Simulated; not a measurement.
# Ru3In3Gd3, r2SCAN: a self-consistent calculation at fixed positions

Program: an electronic-structure code (development build), plane waves with its own PAW datasets. The cell is disordered. It was generated, and needn't be a real material.

## Input

Lengths are in Å, energies in eV and positions fractional. Keys for the starting density, mixing and convergence are left out.

```yaml
crystal:
  lattice:
    - [5.070603, -0.363624, -0.358491]
    - [0.065672, 5.424577, 0.302445]
    - [0.792461, -0.775025, 7.116638]
  atoms:
    - { symbol: Ru, position: [0.579422, 0.556005, 0.931218] }
    - { symbol: Ru, position: [0.6084, 0.862965, 0.5567] }
    - { symbol: Ru, position: [0.45949, 0.033071, 0.063299] }
    - { symbol: In, position: [0.804103, 0.781978, 0.218052] }
    - { symbol: In, position: [0.432778, 0.421377, 0.349567] }
    - { symbol: In, position: [0.178909, 0.990831, 0.413034] }
    - { symbol: Gd, position: [0.053548, 0.883124, 0.799768] }
    - { symbol: Gd, position: [0.862817, 0.369218, 0.592737] }
    - { symbol: Gd, position: [0.971527, 0.287219, 0.135682] }
kpoints:
  mp_grid: { grid: [4, 4, 3], shift: [0.5, 0.0, 0.0] }
magnetization:
  spin_polarized: false
scf:
  occupations: { method: fermi_dirac, width: 0.123 }
  lower_state_search: standard
hamiltonian:
  pseudopotentials: { kind: paw }
  xc: r2scan
basis:
  ecutwfc: 500
```

## Result

- Free energy: -62519.0611 eV per cell, -6946.5623 eV per atom (its zero depends on the PAW datasets)
- Energy extrapolated to zero smearing: -62518.6686 eV per cell
- Valence electrons: 141
- k-points at the start of the run: 24
- Spin: not polarised

Electrons near each atom are the smooth valence density's integral over a sphere (radii in Å: Ru 1.40, In 1.40, Gd 1.40). The spheres may overlap, only waves up to 11 Å⁻¹ are summed, and the values aren't ionic charges.

| Atom | Electrons |
|---|---|
| Ru 1 | 14.94 |
| Ru 2 | 15.10 |
| Ru 3 | 15.07 |
| In 4 | 11.93 |
| In 5 | 11.72 |
| In 6 | 11.89 |
| Gd 7 | 15.95 |
| Gd 8 | 16.00 |
| Gd 9 | 16.09 |

Long-wave Fourier components of the smooth valence density, as its integral over the cell times exp(-iG·r), in electrons:

| h k l | d, Å | Re | Im |
|---|---|---|---|
| 0 0 1 | 7.186 | 0.70 | -9.32 |
| 0 1 0 | 5.416 | 10.4 | 2.95 |
| 1 0 0 | 5.081 | 0.71 | 16.4 |
| 0 1 -1 | 4.429 | 12.2 | -0.88 |
| 1 0 1 | 4.239 | -9.25 | 3.92 |
| 0 1 1 | 4.228 | -14.4 | -0.81 |
| 1 0 -1 | 4.064 | 0.46 | -6.55 |
| 1 -1 0 | 3.824 | 10.8 | -5.67 |
| 1 1 0 | 3.598 | -1.03 | -26.6 |
| 0 0 2 | 3.593 | 10.3 | -10.3 |
| 1 -1 1 | 3.474 | 10.9 | -11.4 |
| 1 -1 -1 | 3.285 | -3.98 | 0.95 |
| 1 1 -1 | 3.218 | -2.59 | -14.3 |
| 1 1 1 | 3.217 | 3.13 | 15.5 |

This state isn't known to be the ground state.
